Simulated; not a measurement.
# Mo4B4Co4, a composed functional: a self-consistent calculation at fixed positions

Program: an electronic-structure code (development build), plane waves with its own PAW datasets. The cell is strained, with displaced atoms. It was generated, and needn't be a real material.

## Input

Lengths are in Å, energies in eV and positions fractional. Keys for the starting density, mixing and convergence are left out.

```yaml
crystal:
  lattice:
    - [5.733894, 0.035282, -0.025498]
    - [0.019863, 3.19437, -0.016136]
    - [-0.029464, -0.03312, 6.762888]
  atoms:
    - { symbol: Mo, position: [0.986197, 0.271926, 0.183169] }
    - { symbol: Mo, position: [0.467348, 0.740957, 0.676546] }
    - { symbol: Mo, position: [0.552946, 0.192679, 0.317646] }
    - { symbol: Mo, position: [0.987699, 0.718859, 0.828229] }
    - { symbol: B, position: [0.318628, 0.306796, 0.821037] }
    - { symbol: B, position: [0.218492, 0.748987, 0.393652] }
    - { symbol: B, position: [0.769742, 0.252403, 0.609315] }
    - { symbol: B, position: [0.747051, 0.716358, 0.138347] }
    - { symbol: Co, position: [0.145526, 0.291385, 0.548497] }
    - { symbol: Co, position: [0.34816, 0.774191, 0.050187] }
    - { symbol: Co, position: [0.636532, 0.286844, 0.943903] }
    - { symbol: Co, position: [0.834247, 0.796845, 0.42258] }
kpoints:
  mp_grid: { grid: [3, 6, 3], shift: [0.0, 0.0, 0.0] }
magnetization:
  spin_polarized: false
scf:
  occupations: { method: tetrahedron }
  lower_state_search: "off"
hamiltonian:
  pseudopotentials: { kind: paw }
  xc: { exchange: r2scan, correlation: pbesol }
basis:
  ecutwfc: 500
```

## Result

- Free energy: -41070.5060 eV per cell, -3422.5422 eV per atom (its zero depends on the PAW datasets)
- Valence electrons: 136
- k-points at the start of the run: 28
- Spin: not polarised

Electrons near each atom are the smooth valence density's integral over a sphere (radii in Å: Mo 1.40, B 1.15, Co 1.39). The spheres may overlap, only waves up to 11 Å⁻¹ are summed, and the values aren't ionic charges.

| Atom | Electrons |
|---|---|
| Mo 1 | 13.14 |
| Mo 2 | 13.26 |
| Mo 3 | 13.15 |
| Mo 4 | 12.74 |
| B 5 | 3.52 |
| B 6 | 3.16 |
| B 7 | 3.11 |
| B 8 | 3.56 |
| Co 9 | 17.80 |
| Co 10 | 17.21 |
| Co 11 | 17.61 |
| Co 12 | 18.17 |

Long-wave Fourier components of the smooth valence density, as the integral over the cell of the density times exp(-iG·r), in electrons:

| h k l | d, Å | Re | Im |
|---|---|---|---|
| 0 0 1 | 6.762 | -0.13 | -2.30 |
| 1 0 0 | 5.733 | -1.31 | 3.79 |
| 1 0 -1 | 4.392 | -23.1 | 2.63 |
| 1 0 1 | 4.354 | -7.61 | -3.05 |
| 0 0 2 | 3.381 | 17.4 | 4.17 |
| 0 1 0 | 3.194 | -1.88 | 0.57 |
| 1 0 -2 | 2.924 | 23.0 | -4.72 |
| 1 0 2 | 2.901 | -26.5 | -3.39 |
| 0 1 -1 | 2.899 | 1.70 | 9.17 |
| 0 1 1 | 2.877 | -8.46 | -6.05 |
| 2 0 0 | 2.867 | 7.12 | -0.10 |
| 1 1 0 | 2.805 | -0.25 | 2.09 |
| 1 -1 0 | 2.776 | -6.77 | 3.51 |
| 2 0 -1 | 2.648 | -4.20 | 0.29 |

This state isn't known to be the ground state. Spin polarisation was switched off, and a magnetic state may lie much lower.
